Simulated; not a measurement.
# In6Rh6Dy6, PBE: a self-consistent calculation at fixed positions

Program: an electronic-structure code (development build), plane waves with its own PAW datasets. The cell is a slab in vacuum. It was generated, and needn't be a real material.

## Input

Lengths are in Å, energies in eV and positions fractional. Keys for the starting density, mixing and convergence are left out.

```yaml
crystal:
  lattice:
    - [3.959265, 0.0, 0.0]
    - [0.00067, -7.271576, 0.0]
    - [0.0, 0.0, 21.594716]
  atoms:
    - { symbol: In, position: [0.987048, 0.176947, 0.110861] }
    - { symbol: In, position: [0.977602, 0.632124, 0.411051] }
    - { symbol: In, position: [0.003917, 0.812516, 0.038037] }
    - { symbol: In, position: [0.97899, 0.270319, 0.337295] }
    - { symbol: In, position: [0.962532, 0.651469, 0.265006] }
    - { symbol: In, position: [0.958972, 0.117595, 0.568446] }
    - { symbol: Rh, position: [0.510466, 0.054912, 0.038087] }
    - { symbol: Rh, position: [0.472833, 0.518679, 0.341919] }
    - { symbol: Rh, position: [0.987255, 0.031813, 0.236694] }
    - { symbol: Rh, position: [0.958542, 0.496011, 0.544278] }
    - { symbol: Rh, position: [0.996995, 0.546555, 0.137943] }
    - { symbol: Rh, position: [0.964328, 0.012251, 0.436604] }
    - { symbol: Dy, position: [0.492366, 0.34082, 0.214231] }
    - { symbol: Dy, position: [0.444656, 0.790368, 0.517337] }
    - { symbol: Dy, position: [0.505224, 0.474869, 0.03711] }
    - { symbol: Dy, position: [0.479128, 0.938397, 0.339643] }
    - { symbol: Dy, position: [0.487296, 0.835741, 0.163842] }
    - { symbol: Dy, position: [0.467089, 0.301953, 0.465663] }
kpoints:
  mp_grid: { grid: [5, 3, 1], shift: [0.5, 0.0, 0.0] }
magnetization:
  spin_polarized: false
scf:
  occupations: { method: fermi_dirac }
  lower_state_search: "off"
hamiltonian:
  pseudopotentials: { kind: paw }
  xc: pbe
basis:
  ecutwfc: 420
```

## Result

- Free energy: -135622.8817 eV per cell, -7534.6045 eV per atom (its zero depends on the PAW datasets)
- Energy extrapolated to zero smearing: -135620.4949 eV per cell
- Valence electrons: 300
- k-points at the start of the run: 8
- Spin: not polarised

Electrons near each atom are the smooth valence density's integral over a sphere (radii in Å: In 1.40, Rh 1.40, Dy 1.40). The spheres may overlap, only waves up to 11 Å⁻¹ are summed, and the values aren't ionic charges.

| Atom | Electrons |
|---|---|
| In 1 | 11.65 |
| In 2 | 11.67 |
| In 3 | 11.60 |
| In 4 | 11.68 |
| In 5 | 11.65 |
| In 6 | 11.42 |
| Rh 7 | 16.24 |
| Rh 8 | 16.46 |
| Rh 9 | 16.26 |
| Rh 10 | 16.09 |
| Rh 11 | 16.29 |
| Rh 12 | 16.25 |
| Dy 13 | 17.95 |
| Dy 14 | 17.88 |
| Dy 15 | 17.89 |
| Dy 16 | 17.95 |
| Dy 17 | 17.96 |
| Dy 18 | 17.93 |

Long-wave Fourier components of the smooth valence density, as the integral over the cell of the density times exp(-iG·r), in electrons:

| h k l | d, Å | Re | Im |
|---|---|---|---|
| 0 0 1 | 21.595 | -36.1 | -146 |
| 0 0 2 | 10.797 | 41.9 | -23.9 |
| 0 1 0 | 7.272 | -1.13 | 0.02 |
| 0 0 3 | 7.198 | -19.7 | -22.4 |
| 0 1 1 | 6.891 | 2.70 | 2.93 |
| 0 1 -1 | 6.891 | -0.35 | 3.04 |
| 0 1 2 | 6.031 | -0.32 | 3.92 |
| 0 1 -2 | 6.031 | -1.44 | -2.92 |
| 0 0 4 | 5.399 | 23.0 | -32.9 |
| 0 1 3 | 5.116 | 4.91 | -3.25 |
| 0 1 -3 | 5.116 | 2.83 | 0.50 |
| 0 1 4 | 4.335 | 8.14 | 3.77 |
| 0 1 -4 | 4.335 | -0.43 | -11.3 |
| 0 0 5 | 4.319 | 6.58 | 2.89 |

This state isn't known to be the ground state. Spin polarisation was switched off, and a magnetic state may lie much lower.
